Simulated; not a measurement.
# Ta2F6Te, LDA with spin-orbit coupling: a self-consistent calculation at fixed positions

Program: an electronic-structure code (development build), plane waves with its own PAW datasets. The cell is a crystal's, with a point defect. It was generated, and needn't be a real material.

## Input

Lengths are in Å, energies in eV and positions fractional. Keys for the starting density, mixing and convergence are left out.

```yaml
crystal:
  lattice:
    - [8.226329, -0.09192, 0.043377]
    - [-0.04596, 4.449652, -0.147642]
    - [0.021689, -0.147642, 4.239023]
  atoms:
    - { symbol: Ta, position: [0.005799, 0.98904, 0.932211] }
    - { symbol: Ta, position: [0.498781, 0.967586, 0.978852] }
    - { symbol: F, position: [0.253304, 0.995853, 0.995263] }
    - { symbol: F, position: [0.729627, 0.077224, 0.930391] }
    - { symbol: F, position: [0.009424, 0.547446, 0.95752] }
    - { symbol: F, position: [0.520385, 0.447742, 0.05558] }
    - { symbol: F, position: [0.963804, 0.976907, 0.482077] }
    - { symbol: F, position: [0.494792, 0.022239, 0.566686] }
    - { symbol: Te, position: [0.785264, 0.478012, 0.464098] }
kpoints:
  mp_grid: { grid: [3, 4, 4], shift: [0.5, 0.0, 0.5] }
magnetization:
  noncollinear: true
  spin_orbit: true
scf:
  occupations: { method: cold, width: 0.2217 }
hamiltonian:
  pseudopotentials: { kind: paw_fr }
  xc: lda
basis:
  ecutwfc: 420
```

## Result

- Free energy: -30998.2886 eV per cell, -3444.2543 eV per atom (its zero depends on the PAW datasets)
- Energy extrapolated to zero smearing: -30998.2767 eV per cell
- Valence electrons: 84
- k-points at the start of the run: 24
- Spin: spinor wavefunctions, with every site's spin moment under 0.01 μB

Electrons near each atom are the smooth valence density's integral over a sphere (radii in Å: Ta 1.40, F 0.96, Te 1.40). The spheres may overlap, only waves up to 11 Å⁻¹ are summed, and the values aren't ionic charges.

| Atom | Electrons |
|---|---|
| Ta 1 | 11.23 |
| Ta 2 | 11.62 |
| F 3 | 6.73 |
| F 4 | 6.73 |
| F 5 | 6.70 |
| F 6 | 6.65 |
| F 7 | 6.73 |
| F 8 | 6.79 |
| Te 9 | 14.03 |

Long-wave Fourier components of the smooth valence density, as its integral over the cell times exp(-iG·r), in electrons:

| h k l | d, Å | Re | Im |
|---|---|---|---|
| 1 0 0 | 8.225 | 2.12 | 15.7 |
| 0 1 0 | 4.441 | 17.6 | -2.14 |
| 0 0 1 | 4.232 | 16.7 | 6.23 |
| 2 0 0 | 4.112 | 18.0 | 4.00 |
| 1 -1 0 | 3.942 | -7.95 | -15.8 |
| 1 1 0 | 3.874 | 1.18 | -6.94 |
| 1 0 1 | 3.777 | -3.16 | -10.5 |
| 1 0 -1 | 3.749 | -4.82 | -14.1 |
| 0 1 -1 | 3.173 | 12.2 | -9.50 |
| 2 -1 0 | 3.050 | 11.9 | -5.84 |
| 2 1 0 | 2.986 | 10.5 | 4.26 |
| 1 -1 1 | 2.982 | -4.80 | 0.05 |
| 0 1 1 | 2.965 | 10.5 | 10.4 |
| 2 0 1 | 2.963 | 12.0 | -5.41 |

A later search on this cell and these settings reached a lower state, so the state above isn't the ground state.
